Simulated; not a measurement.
# O4H2, a composed functional: a self-consistent calculation at fixed positions

Program: an electronic-structure code (development build), plane waves with its own PAW datasets. The cell is a known structure type with other elements put in, then strained and with its atoms displaced. It was generated, and needn't be a real material.

## Input

Lengths are in Å, energies in eV and positions fractional. Keys for the starting density, mixing and convergence are left out.

```yaml
crystal:
  lattice:
    - [2.669163, -0.0135, 0.019756]
    - [-1.346273, 2.310714, 0.01397]
    - [0.053021, 0.073907, 7.147659]
  atoms:
    - { symbol: O, position: [0.311468, 0.638599, 0.37544] }
    - { symbol: O, position: [0.697869, 0.334829, 0.884857] }
    - { symbol: O, position: [0.974949, 0.990554, 0.64828] }
    - { symbol: O, position: [0.046068, 0.029156, 0.125439] }
    - { symbol: H, position: [0.385801, 0.74436, 0.011159] }
    - { symbol: H, position: [0.672806, 0.339803, 0.51349] }
kpoints:
  mp_grid: { grid: [5, 5, 2], shift: [0, 0, 0] }
magnetization:
  spin_polarized: false
scf:
  occupations: { method: methfessel_paxton, width: 0.0129 }
hamiltonian:
  pseudopotentials: { kind: paw }
  xc:
    exchange: pbe
    correlation: pbe
    exx: { coeff: 0.213, omega: 0.125 }
basis:
  ecutwfc: 420
```

## Result

The hybrid ran on the mesh above. Its free energy and density were then corrected to a 8×8×3 mesh, by adding the change that a PBE run showed between the two meshes.

- Free energy: -2277.0600 eV per cell, -379.5100 eV per atom (its zero depends on the PAW datasets)
- Valence electrons: 26
- k-points at the start of the run: 26
- Spin: not polarised

Electrons near each atom are the smooth valence density's integral over a sphere (radii in Å: O 0.95, H 0.66). The spheres may overlap, only waves up to 11 Å⁻¹ are summed, and the values aren't ionic charges.

| Atom | Electrons |
|---|---|
| O 1 | 5.16 |
| O 2 | 5.18 |
| O 3 | 5.17 |
| O 4 | 5.19 |
| H 5 | 0.38 |
| H 6 | 0.34 |

Long-wave Fourier components of the smooth valence density, as its integral over the cell times exp(-iG·r), in electrons:

| h k l | d, Å | Re | Im |
|---|---|---|---|
| 0 0 1 | 7.146 | 0.83 | 0.29 |
| 0 0 2 | 3.573 | 0.28 | -0.02 |
| 0 0 3 | 2.382 | 1.31 | -0.88 |
| 1 -1 0 | 2.320 | 2.58 | 0.36 |
| 0 1 0 | 2.304 | 2.61 | -0.65 |
| 1 0 0 | 2.299 | 3.78 | -0.30 |
| 1 -1 1 | 2.208 | 2.92 | -3.86 |
| 0 1 1 | 2.206 | 3.74 | -3.10 |
| 1 -1 -1 | 2.205 | -3.38 | -3.80 |
| 1 0 1 | 2.204 | -4.82 | 3.49 |
| 0 1 -1 | 2.179 | -2.28 | -4.50 |
| 1 0 -1 | 2.174 | 5.30 | 2.44 |
| 0 1 2 | 1.955 | -1.21 | -8.75 |
| 1 0 2 | 1.954 | -1.50 | -6.81 |

This state isn't known to be the ground state.
